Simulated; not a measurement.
# PtCs2Cl6, PBE: a self-consistent calculation at fixed positions

Program: an electronic-structure code (development build), plane waves with its own PAW datasets. The cell is strained, with displaced atoms. It was generated, and needn't be a real material.

## Input

Lengths are in Å, energies in eV and positions fractional. Keys for the starting density, mixing and convergence are left out.

```yaml
crystal:
  lattice:
    - [0.04571, 4.988214, 4.957906]
    - [5.009815, 0.001069, 5.002547]
    - [4.937304, 4.960344, 0.073581]
  atoms:
    - { symbol: Pt, position: [0.004985, 0.016312, 0.987939] }
    - { symbol: Cs, position: [0.248931, 0.26659, 0.23735] }
    - { symbol: Cs, position: [0.745173, 0.762591, 0.751345] }
    - { symbol: Cl, position: [0.76715, 0.233512, 0.217595] }
    - { symbol: Cl, position: [0.269483, 0.734278, 0.218156] }
    - { symbol: Cl, position: [0.21952, 0.755374, 0.779898] }
    - { symbol: Cl, position: [0.778094, 0.231215, 0.746862] }
    - { symbol: Cl, position: [0.243423, 0.207747, 0.770847] }
    - { symbol: Cl, position: [0.790657, 0.764706, 0.224557] }
kpoints:
  mp_grid: { grid: [3, 3, 3], shift: [0.0, 0.0, 0.5] }
magnetization:
  spin_polarized: false
scf:
  occupations: { method: fermi_dirac }
  lower_state_search: "off"
hamiltonian:
  pseudopotentials: { kind: paw }
  xc: pbe
basis:
  ecutwfc: 420
```

## Result

- Free energy: -30351.7196 eV per cell, -3372.4133 eV per atom (its zero depends on the PAW datasets)
- Energy extrapolated to zero smearing: -30351.7194 eV per cell
- Valence electrons: 78
- k-points at the start of the run: 14
- Spin: not polarised

Electrons near each atom are the smooth valence density's integral over a sphere (radii in Å: Pt 1.40, Cs 1.40, Cl 1.28). The spheres may overlap, only waves up to 11 Å⁻¹ are summed, and the values aren't ionic charges.

| Atom | Electrons |
|---|---|
| Pt 1 | 17.39 |
| Cs 2 | 6.71 |
| Cs 3 | 6.71 |
| Cl 4 | 6.34 |
| Cl 5 | 6.18 |
| Cl 6 | 6.25 |
| Cl 7 | 6.23 |
| Cl 8 | 6.43 |
| Cl 9 | 6.28 |

Long-wave Fourier components of the smooth valence density, as the integral over the cell of the density times exp(-iG·r), in electrons:

| h k l | d, Å | Re | Im |
|---|---|---|---|
| 1 1 1 | 5.769 | 19.8 | -0.65 |
| 0 1 0 | 5.767 | 18.1 | -1.23 |
| 1 0 0 | 5.698 | 18.9 | -0.67 |
| 0 0 1 | 5.655 | 20.7 | 1.30 |
| 1 0 1 | 4.974 | 13.8 | 0.00 |
| 0 1 1 | 4.950 | 13.8 | 3.23 |
| 1 1 0 | 4.942 | 14.2 | -0.51 |
| 1 2 1 | 3.540 | 11.8 | -3.16 |
| 1 -1 0 | 3.518 | 11.7 | 2.27 |
| 2 1 1 | 3.516 | 11.9 | 1.41 |
| 1 1 2 | 3.499 | 12.1 | -1.95 |
| 0 1 -1 | 3.495 | 11.5 | -3.50 |
| 1 0 -1 | 3.456 | 11.7 | -2.81 |
| 0 2 1 | 3.008 | 9.20 | -1.40 |

This state isn't known to be the ground state.
